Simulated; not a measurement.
# ThCl6Cs2, r2SCAN: a self-consistent calculation at fixed positions

Program: an electronic-structure code (development build), plane waves with its own PAW datasets. The cell matches entry 2310668 of the Crystallography Open Database, at 0.988 times its volume per atom.

## Input

Lengths are in Å, energies in eV and positions fractional. Keys for the starting density, mixing and convergence are left out.

```yaml
crystal:
  lattice:
    - [7.582422, 0.0, 0.0]
    - [-3.791211, 6.566573, 0.0]
    - [0.0, 0.0, 6.012958]
  atoms:
    - { symbol: Th, position: [0.0, 0.0, 0.0] }
    - { symbol: Cl, position: [0.178, 0.822, 0.256] }
    - { symbol: Cl, position: [0.178, 0.356, 0.256] }
    - { symbol: Cl, position: [0.644, 0.822, 0.256] }
    - { symbol: Cl, position: [0.822, 0.178, 0.744] }
    - { symbol: Cl, position: [0.356, 0.178, 0.744] }
    - { symbol: Cl, position: [0.822, 0.644, 0.744] }
    - { symbol: Cs, position: [0.3333, 0.6667, 0.75] }
    - { symbol: Cs, position: [0.6667, 0.3333, 0.25] }
kpoints:
  mp_grid: { grid: [3, 3, 3], shift: [0.0, 0.0, 0.5] }
magnetization:
  spin_polarized: false
scf:
  occupations: { method: fermi_dirac, width: 0.0915 }
  lower_state_search: "off"
hamiltonian:
  pseudopotentials: { kind: paw }
  xc: r2scan
basis:
  ecutwfc: 500
```

## Result

- Free energy: -31139.5437 eV per cell, -3459.9493 eV per atom (its zero depends on the PAW datasets)
- Energy extrapolated to zero smearing: -31139.5437 eV per cell
- Valence electrons: 72
- k-points at the start of the run: 10
- Spin: not polarised

Electrons near each atom are the smooth valence density's integral over a sphere (radii in Å: Th 1.40, Cl 1.28, Cs 1.40). The spheres may overlap, only waves up to 11 Å⁻¹ are summed, and the values aren't ionic charges.

| Atom | Electrons |
|---|---|
| Th 1 | 8.34 |
| Cl 2 | 6.22 |
| Cl 3 | 6.22 |
| Cl 4 | 6.22 |
| Cl 5 | 6.22 |
| Cl 6 | 6.22 |
| Cl 7 | 6.22 |
| Cs 8 | 6.67 |
| Cs 9 | 6.67 |

Long-wave Fourier components of the smooth valence density, as its integral over the cell times exp(-iG·r), in electrons:

| h k l | d, Å | Re | Im |
|---|---|---|---|
| 1 0 0 | 6.567 | 5.20 | 0.00 |
| 0 1 0 | 6.567 | 5.20 | 0.00 |
| 1 -1 0 | 6.567 | 5.20 | 0.00 |
| 0 0 1 | 6.013 | 7.10 | 0.00 |
| 0 1 1 | 4.435 | 7.93 | 0.00 |
| 0 1 -1 | 4.435 | 4.92 | 0.00 |
| 1 0 1 | 4.435 | 4.92 | 0.00 |
| 1 0 -1 | 4.435 | 7.93 | 0.00 |
| 1 -1 1 | 4.435 | 7.93 | 0.00 |
| 1 -1 -1 | 4.435 | 4.92 | 0.00 |
| 1 1 0 | 3.791 | 5.31 | 0.00 |
| 1 -2 0 | 3.791 | 5.31 | 0.00 |
| 2 -1 0 | 3.791 | 5.31 | 0.00 |
| 2 0 0 | 3.283 | -10.8 | 0.00 |

This state isn't known to be the ground state.
